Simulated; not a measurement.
# Ta4Bi2, a composed functional: a self-consistent calculation at fixed positions

Program: an electronic-structure code (development build), plane waves with its own PAW datasets. The cell is a known structure type with other elements put in, at an estimated volume. It was generated, and needn't be a real material.

## Input

Lengths are in Å, energies in eV and positions fractional. Keys for the starting density, mixing and convergence are left out.

```yaml
crystal:
  lattice:
    - [5.028587, 0.0, 0.0]
    - [-2.514293, 4.354888, 0.0]
    - [0.0, 0.0, 6.005653]
  atoms:
    - { symbol: Ta, position: [0.0, 0.0, 0.0] }
    - { symbol: Ta, position: [0.0, 0.0, 0.5] }
    - { symbol: Ta, position: [0.3333, 0.6667, 0.75] }
    - { symbol: Ta, position: [0.6666, 0.3333, 0.25] }
    - { symbol: Bi, position: [0.3333, 0.6667, 0.25] }
    - { symbol: Bi, position: [0.6666, 0.3333, 0.75] }
kpoints:
  mp_grid: { grid: [3, 3, 2], shift: [0, 0, 0] }
magnetization:
  spin_polarized: false
scf:
  occupations: { method: fermi_dirac, width: 0.0109 }
hamiltonian:
  pseudopotentials: { kind: paw }
  xc:
    exchange: hjs_pbesol
    correlation: pbesol
    exx: { coeff: 0.302, omega: 0.163 }
basis:
  ecutwfc: 420
```

## Result

The hybrid ran on the mesh above. Its free energy and density were then corrected to a 4×4×3 mesh, by adding the change that a PBEsol run showed between the two meshes.

- Free energy: -63970.5143 eV per cell, -10661.7524 eV per atom (its zero depends on the PAW datasets)
- Valence electrons: 82
- k-points at the start of the run: 8
- Spin: not polarised

Electrons near each atom are the smooth valence density's integral over a sphere (radii in Å: Ta 1.40, Bi 1.40). The spheres may overlap, only waves up to 11 Å⁻¹ are summed, and the values aren't ionic charges.

| Atom | Electrons |
|---|---|
| Ta 1 | 10.89 |
| Ta 2 | 10.89 |
| Ta 3 | 11.04 |
| Ta 4 | 11.04 |
| Bi 5 | 13.04 |
| Bi 6 | 13.04 |

Long-wave Fourier components of the smooth valence density, as its integral over the cell times exp(-iG·r), in electrons:

| h k l | d, Å | Re | Im |
|---|---|---|---|
| 0 1 0 | 4.355 | -1.57 | 0.00 |
| 1 0 0 | 4.355 | -1.60 | -0.01 |
| 1 -1 0 | 4.355 | -1.60 | -0.01 |
| 0 1 1 | 3.526 | 2.56 | 0.00 |
| 0 1 -1 | 3.526 | -2.56 | 0.00 |
| 1 0 1 | 3.526 | -2.56 | 0.00 |
| 1 0 -1 | 3.526 | 2.56 | 0.00 |
| 1 -1 1 | 3.526 | 2.56 | 0.00 |
| 1 -1 -1 | 3.526 | -2.56 | 0.00 |
| 0 0 2 | 3.003 | -16.1 | 0.00 |
| 1 1 0 | 2.514 | 33.0 | 0.01 |
| 1 -2 0 | 2.514 | 33.0 | 0.01 |
| 2 -1 0 | 2.514 | 32.9 | 0.01 |
| 0 1 2 | 2.472 | 20.9 | 0.00 |

This state isn't known to be the ground state.
